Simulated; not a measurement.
# AgAlSe4K2Cu2, r2SCAN: a self-consistent calculation at fixed positions

Program: an electronic-structure code (development build), plane waves with its own PAW datasets. The cell is a stack of two films. It was generated, and needn't be a real material.

## Input

Lengths are in Å, energies in eV and positions fractional. Keys for the starting density, mixing and convergence are left out.

```yaml
crystal:
  lattice:
    - [3.900474, -0.091925, -0.034764]
    - [-1.870626, -3.367524, 0.145515]
    - [-0.158939, -0.676441, 18.32358]
  atoms:
    - { symbol: Ag, position: [0.665866, 0.349516, 0.057609] }
    - { symbol: Al, position: [0.977806, 0.976967, 0.222486] }
    - { symbol: Se, position: [0.656243, 0.335615, 0.276613] }
    - { symbol: Se, position: [0.289314, 0.637876, 0.156691] }
    - { symbol: Se, position: [0.922297, 0.797045, 0.44298] }
    - { symbol: Se, position: [0.256519, 0.46902, 0.746349] }
    - { symbol: K, position: [0.607204, 0.123492, 0.904383] }
    - { symbol: K, position: [0.602723, 0.134962, 0.590999] }
    - { symbol: Cu, position: [0.9089, 0.727357, 0.754308] }
    - { symbol: Cu, position: [0.243699, 0.40536, 0.445424] }
kpoints:
  mp_grid: { grid: [5, 5, 1], shift: [0.0, 0.5, 0.5] }
magnetization:
  spin_polarized: false
scf:
  occupations: { method: fermi_dirac, width: 0.0318 }
  lower_state_search: "off"
hamiltonian:
  pseudopotentials: { kind: paw }
  xc: r2scan
basis:
  ecutwfc: 500
```

## Result

- Free energy: -46407.3940 eV per cell, -4640.7394 eV per atom (its zero depends on the PAW datasets)
- Energy extrapolated to zero smearing: -46407.3859 eV per cell
- Valence electrons: 142
- k-points at the start of the run: 13
- Spin: not polarised

Electrons near each atom are the smooth valence density's integral over a sphere (radii in Å: Ag 1.40, Al 1.40, Se 1.40, K 1.40, Cu 1.40). The spheres may overlap, only waves up to 11 Å⁻¹ are summed, and the values aren't ionic charges.

| Atom | Electrons |
|---|---|
| Ag 1 | 17.86 |
| Al 2 | 2.27 |
| Se 3 | 15.21 |
| Se 4 | 15.17 |
| Se 5 | 15.34 |
| Se 6 | 15.49 |
| K 7 | 7.85 |
| K 8 | 7.85 |
| Cu 9 | 19.03 |
| Cu 10 | 18.87 |

Long-wave Fourier components of the smooth valence density, as its integral over the cell times exp(-iG·r), in electrons:

| h k l | d, Å | Re | Im |
|---|---|---|---|
| 0 0 1 | 18.283 | -8.43 | -5.77 |
| 0 0 2 | 9.141 | -10.7 | 0.31 |
| 0 0 3 | 6.094 | -17.3 | -48.9 |
| 0 0 4 | 4.571 | 30.3 | 14.9 |
| 0 0 5 | 3.656 | -3.75 | -8.00 |
| 1 0 0 | 3.454 | -1.07 | 4.03 |
| 1 0 1 | 3.406 | -15.7 | 27.2 |
| 0 1 0 | 3.404 | -36.3 | -4.74 |
| 0 1 1 | 3.392 | -15.3 | 2.60 |
| 1 0 -1 | 3.381 | -17.5 | -1.36 |
| 1 -1 0 | 3.314 | -2.20 | -13.0 |
| 0 1 -1 | 3.302 | 12.2 | -13.2 |
| 1 -1 -1 | 3.292 | -20.9 | -18.4 |
| 0 1 2 | 3.271 | 12.5 | -11.3 |

This state isn't known to be the ground state.
